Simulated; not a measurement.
# Rb3Cl6Sc, PBE: a self-consistent calculation at fixed positions

Program: an electronic-structure code (development build), plane waves with its own PAW datasets. The cell matches entry 7700433 of the Crystallography Open Database, at 0.998 times its volume per atom.

## Input

Lengths are in Å, energies in eV and positions fractional. Keys for the starting density, mixing and convergence are left out.

```yaml
crystal:
  lattice:
    - [0.0, 5.340504, 5.340504]
    - [5.340504, 0.0, 5.340504]
    - [5.340504, 5.340504, 0.0]
  atoms:
    - { symbol: Rb, position: [0.25, 0.25, 0.25] }
    - { symbol: Rb, position: [0.75, 0.75, 0.75] }
    - { symbol: Rb, position: [0.5, 0.5, 0.5] }
    - { symbol: Cl, position: [0.2299, 0.7701, 0.7701] }
    - { symbol: Cl, position: [0.7701, 0.2299, 0.7701] }
    - { symbol: Cl, position: [0.7701, 0.2299, 0.2299] }
    - { symbol: Cl, position: [0.2299, 0.7701, 0.2299] }
    - { symbol: Cl, position: [0.7701, 0.7701, 0.2299] }
    - { symbol: Cl, position: [0.2299, 0.2299, 0.7701] }
    - { symbol: Sc, position: [0.0, 0.0, 0.0] }
kpoints:
  mp_grid: { grid: [3, 3, 3], shift: [0.0, 0.0, 0.0] }
magnetization:
  spin_polarized: false
scf:
  occupations: { method: methfessel_paxton, width: 0.0127 }
  lower_state_search: "off"
hamiltonian:
  pseudopotentials: { kind: paw }
  xc: pbe
basis:
  ecutwfc: 420
```

## Result

- Free energy: -18434.8352 eV per cell, -1843.4835 eV per atom (its zero depends on the PAW datasets)
- Energy extrapolated to zero smearing: -18434.8352 eV per cell
- Valence electrons: 80
- k-points at the start of the run: 4
- Spin: not polarised

Electrons near each atom are the smooth valence density's integral over a sphere (radii in Å: Rb 1.40, Cl 1.28, Sc 1.40). The spheres may overlap, only waves up to 11 Å⁻¹ are summed, and the values aren't ionic charges.

| Atom | Electrons |
|---|---|
| Rb 1 | 7.42 |
| Rb 2 | 7.42 |
| Rb 3 | 7.59 |
| Cl 4 | 6.27 |
| Cl 5 | 6.27 |
| Cl 6 | 6.27 |
| Cl 7 | 6.27 |
| Cl 8 | 6.27 |
| Cl 9 | 6.27 |
| Sc 10 | 9.68 |

Long-wave Fourier components of the smooth valence density, as its integral over the cell times exp(-iG·r), in electrons:

| h k l | d, Å | Re | Im |
|---|---|---|---|
| 0 0 1 | 6.167 | 6.56 | 0.00 |
| 0 1 0 | 6.167 | 6.56 | 0.00 |
| 1 0 0 | 6.167 | 6.56 | 0.00 |
| 1 1 1 | 6.167 | 6.56 | 0.00 |
| 0 1 1 | 5.340 | 14.0 | 0.00 |
| 1 0 1 | 5.340 | 14.0 | 0.00 |
| 1 1 0 | 5.340 | 14.0 | 0.00 |
| 0 1 -1 | 3.776 | 14.6 | 0.00 |
| 1 0 -1 | 3.776 | 14.6 | 0.00 |
| 1 1 2 | 3.776 | 14.6 | 0.00 |
| 1 -1 0 | 3.776 | 14.6 | 0.00 |
| 1 2 1 | 3.776 | 14.6 | 0.00 |
| 2 1 1 | 3.776 | 14.6 | 0.00 |
| 0 1 2 | 3.220 | 1.07 | 0.00 |

This state isn't known to be the ground state.
